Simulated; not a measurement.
# NaO2Cu, PBE +U with spin-orbit coupling: a self-consistent calculation at fixed positions

Program: an electronic-structure code (development build), plane waves with its own PAW datasets. The cell is strained, with displaced atoms. It was generated, and needn't be a real material.

## Input

Lengths are in Å, energies in eV and positions fractional. Keys for the starting density, mixing and convergence are left out.

```yaml
crystal:
  lattice:
    - [0.027395, 2.781775, -0.066169]
    - [3.344737, -1.359223, -0.059652]
    - [0.109954, 1.516644, -5.232435]
  atoms:
    - { symbol: Na, position: [0.516877, 0.516938, 0.510914] }
    - { symbol: O, position: [0.318482, 0.885533, 0.218367] }
    - { symbol: O, position: [0.692157, 0.135049, 0.803889] }
    - { symbol: Cu, position: [0.973468, 0.062841, 0.98666], spin: 1, spin_axis: [0.02018, 0.27834, -0.96027] }
kpoints:
  mp_grid: { grid: [7, 5, 4], shift: [0.5, 0.0, 0.5] }
magnetization:
  noncollinear: true
  spin_orbit: true
scf:
  occupations: { method: fermi_dirac, width: 0.0863 }
hamiltonian:
  pseudopotentials: { kind: paw_fr }
  xc: pbe
  hubbard:
    projectors: all-electron-ortho-atomic
    sites: [{ species: Cu, l: d, u_eff: 5.38 }]
basis:
  ecutwfc: 420
```

## Result

- Free energy: -9242.5995 eV per cell, -2310.6499 eV per atom (its zero depends on the PAW datasets)
- Energy extrapolated to zero smearing: -9242.5994 eV per cell
- Valence electrons: 40
- k-points at the start of the run: 140
- Spin: spinor wavefunctions, with every site's spin moment under 0.01 μB

Electrons near each atom are the smooth valence density's integral over a sphere (radii in Å: Na 1.40, O 0.95, Cu 1.40). The spheres may overlap, only waves up to 11 Å⁻¹ are summed, and the values aren't ionic charges.

| Atom | Electrons |
|---|---|
| Na 1 | 8.36 |
| O 2 | 5.60 |
| O 3 | 5.93 |
| Cu 4 | 20.69 |

Eigenvalues of the Hubbard occupation matrices (spin and orbital together):

- Cu 4 3d: 0.65 0.65 0.98 0.98 0.99 0.99 0.99 0.99 1.00 1.00

Long-wave Fourier components of the smooth valence density, as its integral over the cell times exp(-iG·r), in electrons:

| h k l | d, Å | Re | Im |
|---|---|---|---|
| 0 0 1 | 5.190 | 12.0 | 1.73 |
| 0 1 0 | 3.356 | 13.7 | -5.49 |
| 0 1 1 | 2.878 | 27.3 | -6.42 |
| 0 1 -1 | 2.761 | 14.5 | -6.63 |
| 0 0 2 | 2.595 | 12.5 | 2.37 |
| 1 0 1 | 2.544 | 11.2 | 3.05 |
| 1 -1 1 | 2.493 | -0.38 | 8.45 |
| 1 0 0 | 2.472 | 3.90 | 2.95 |
| 1 -1 0 | 2.463 | 10.1 | 6.78 |
| 1 0 2 | 2.134 | 4.96 | 5.31 |
| 0 1 2 | 2.100 | 4.50 | -0.90 |
| 1 -1 2 | 2.080 | 18.1 | 6.58 |
| 1 -1 -1 | 2.029 | 5.58 | 5.00 |
| 1 0 -1 | 2.012 | 21.6 | 0.91 |

This state isn't known to be the ground state.
